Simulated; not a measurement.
# Au3PdPb2P4, PBE: a self-consistent calculation at fixed positions

Program: an electronic-structure code (development build), plane waves with its own PAW datasets. The cell is a crystal's, with a point defect. It was generated, and needn't be a real material.

## Input

Lengths are in Å, energies in eV and positions fractional. Keys for the starting density, mixing and convergence are left out.

```yaml
crystal:
  lattice:
    - [3.258922, -0.010522, -0.037576]
    - [1.647947, -5.728424, -0.043233]
    - [0.130252, -0.048232, -11.455663]
  atoms:
    - { symbol: Au, position: [0.201738, 0.556417, 0.753599] }
    - { symbol: Pd, position: [0.802577, 0.438776, 0.24198] }
    - { symbol: Au, position: [0.023082, 0.007995, 0.996816] }
    - { symbol: Au, position: [0.971345, 0.002812, 0.507676] }
    - { symbol: Pb, position: [0.522414, 0.028988, 0.748308] }
    - { symbol: Pb, position: [0.51171, 0.960243, 0.227631] }
    - { symbol: P, position: [0.162729, 0.597807, 0.957504] }
    - { symbol: P, position: [0.780372, 0.403054, 0.45026] }
    - { symbol: P, position: [0.817182, 0.401119, 0.033761] }
    - { symbol: P, position: [0.2064, 0.619128, 0.55403] }
kpoints:
  mp_grid: { grid: [6, 3, 2], shift: [0.0, 0.0, 0.5] }
magnetization:
  spin_polarized: false
scf:
  occupations: { method: fermi_dirac }
  lower_state_search: "off"
hamiltonian:
  pseudopotentials: { kind: paw }
  xc: pbe
basis:
  ecutwfc: 420
```

## Result

- Free energy: -73257.4140 eV per cell, -7325.7414 eV per atom (its zero depends on the PAW datasets)
- Energy extrapolated to zero smearing: -73257.3484 eV per cell
- Valence electrons: 123
- k-points at the start of the run: 18
- Spin: not polarised

Electrons near each atom are the smooth valence density's integral over a sphere (radii in Å: Au 1.40, Pd 1.40, Pb 1.40, P 1.39). The spheres may overlap, only waves up to 11 Å⁻¹ are summed, and the values aren't ionic charges.

| Atom | Electrons |
|---|---|
| Au 1 | 18.00 |
| Pd 2 | 17.24 |
| Au 3 | 17.97 |
| Au 4 | 17.98 |
| Pb 5 | 11.94 |
| Pb 6 | 11.92 |
| P 7 | 5.09 |
| P 8 | 4.67 |
| P 9 | 5.12 |
| P 10 | 4.92 |

Long-wave Fourier components of the smooth valence density, as its integral over the cell times exp(-iG·r), in electrons:

| h k l | d, Å | Re | Im |
|---|---|---|---|
| 0 0 1 | 11.453 | 3.22 | 2.64 |
| 0 0 2 | 5.726 | -9.23 | -4.99 |
| 0 1 0 | 5.723 | 13.2 | -0.23 |
| 0 1 1 | 5.137 | -8.98 | -0.12 |
| 0 1 -1 | 5.102 | 8.84 | -1.24 |
| 0 1 2 | 4.065 | 29.8 | -4.35 |
| 0 1 -2 | 4.031 | 28.7 | 1.99 |
| 0 0 3 | 3.818 | -5.40 | 2.07 |
| 0 1 3 | 3.188 | 1.23 | 0.93 |
| 0 1 -3 | 3.164 | -3.25 | -2.94 |
| 1 1 0 | 3.139 | 12.3 | 0.78 |
| 1 0 0 | 3.128 | 18.7 | 2.05 |
| 1 1 1 | 3.046 | -31.2 | -3.72 |
| 1 0 1 | 3.033 | 23.8 | -2.70 |

This state isn't known to be the ground state.
